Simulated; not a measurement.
# Ta6Au2, a composed functional: a self-consistent calculation at fixed positions

Program: an electronic-structure code (development build), plane waves with its own PAW datasets. The cell matches entry 1510309 of the Crystallography Open Database, at 1.036 times its volume per atom.

## Input

Lengths are in Å, energies in eV and positions fractional. Keys for the starting density, mixing and convergence are left out.

```yaml
crystal:
  lattice:
    - [5.281475, 0.0, 0.0]
    - [0.0, 5.281475, 0.0]
    - [0.0, 0.0, 5.281475]
  atoms:
    - { symbol: Ta, position: [0.25, 0.0, 0.5] }
    - { symbol: Ta, position: [0.5, 0.75, 0.0] }
    - { symbol: Ta, position: [0.75, 0.0, 0.5] }
    - { symbol: Ta, position: [0.5, 0.25, 0.0] }
    - { symbol: Ta, position: [0.0, 0.5, 0.75] }
    - { symbol: Ta, position: [0.0, 0.5, 0.25] }
    - { symbol: Au, position: [0.0, 0.0, 0.0] }
    - { symbol: Au, position: [0.5, 0.5, 0.5] }
kpoints:
  mp_grid: { grid: [2, 2, 2], shift: [0, 0, 0] }
magnetization:
  spin_polarized: false
scf:
  occupations: { method: fermi_dirac, width: 0.0587 }
hamiltonian:
  pseudopotentials: { kind: paw }
  xc: { exchange: pbesol, correlation: pbesol, exx: { coeff: 0.151 } }
basis:
  ecutwfc: 420
```

## Result

The hybrid ran on the mesh above. Its free energy and density were then corrected to a 4×4×4 mesh, by adding the change that a PBEsol run showed between the two meshes.

- Free energy: -85021.1009 eV per cell, -10627.6376 eV per atom (its zero depends on the PAW datasets)
- Valence electrons: 116
- k-points at the start of the run: 4
- Spin: not polarised

Electrons near each atom are the smooth valence density's integral over a sphere (radii in Å: Ta 1.40, Au 1.40). The spheres may overlap, only waves up to 11 Å⁻¹ are summed, and the values aren't ionic charges.

| Atom | Electrons |
|---|---|
| Ta 1 | 11.19 |
| Ta 2 | 11.19 |
| Ta 3 | 11.19 |
| Ta 4 | 11.19 |
| Ta 5 | 11.19 |
| Ta 6 | 11.19 |
| Au 7 | 18.08 |
| Au 8 | 18.08 |

Long-wave Fourier components of the smooth valence density, as its integral over the cell times exp(-iG·r), in electrons:

| h k l | d, Å | Re | Im |
|---|---|---|---|
| 0 1 1 | 3.735 | 11.1 | 0.00 |
| 0 1 -1 | 3.735 | 11.1 | 0.00 |
| 1 0 1 | 3.735 | 11.1 | 0.00 |
| 1 0 -1 | 3.735 | 11.1 | 0.00 |
| 1 1 0 | 3.735 | 11.1 | 0.00 |
| 1 -1 0 | 3.735 | 11.1 | 0.00 |
| 0 0 2 | 2.641 | 31.8 | 0.00 |
| 0 2 0 | 2.641 | 31.8 | 0.00 |
| 2 0 0 | 2.641 | 31.8 | 0.00 |
| 0 1 2 | 2.362 | 18.4 | 0.00 |
| 0 1 -2 | 2.362 | 18.4 | 0.00 |
| 0 2 1 | 2.362 | -18.4 | 0.00 |
| 0 2 -1 | 2.362 | -18.4 | 0.00 |
| 1 0 2 | 2.362 | -18.4 | 0.00 |

This state isn't known to be the ground state.
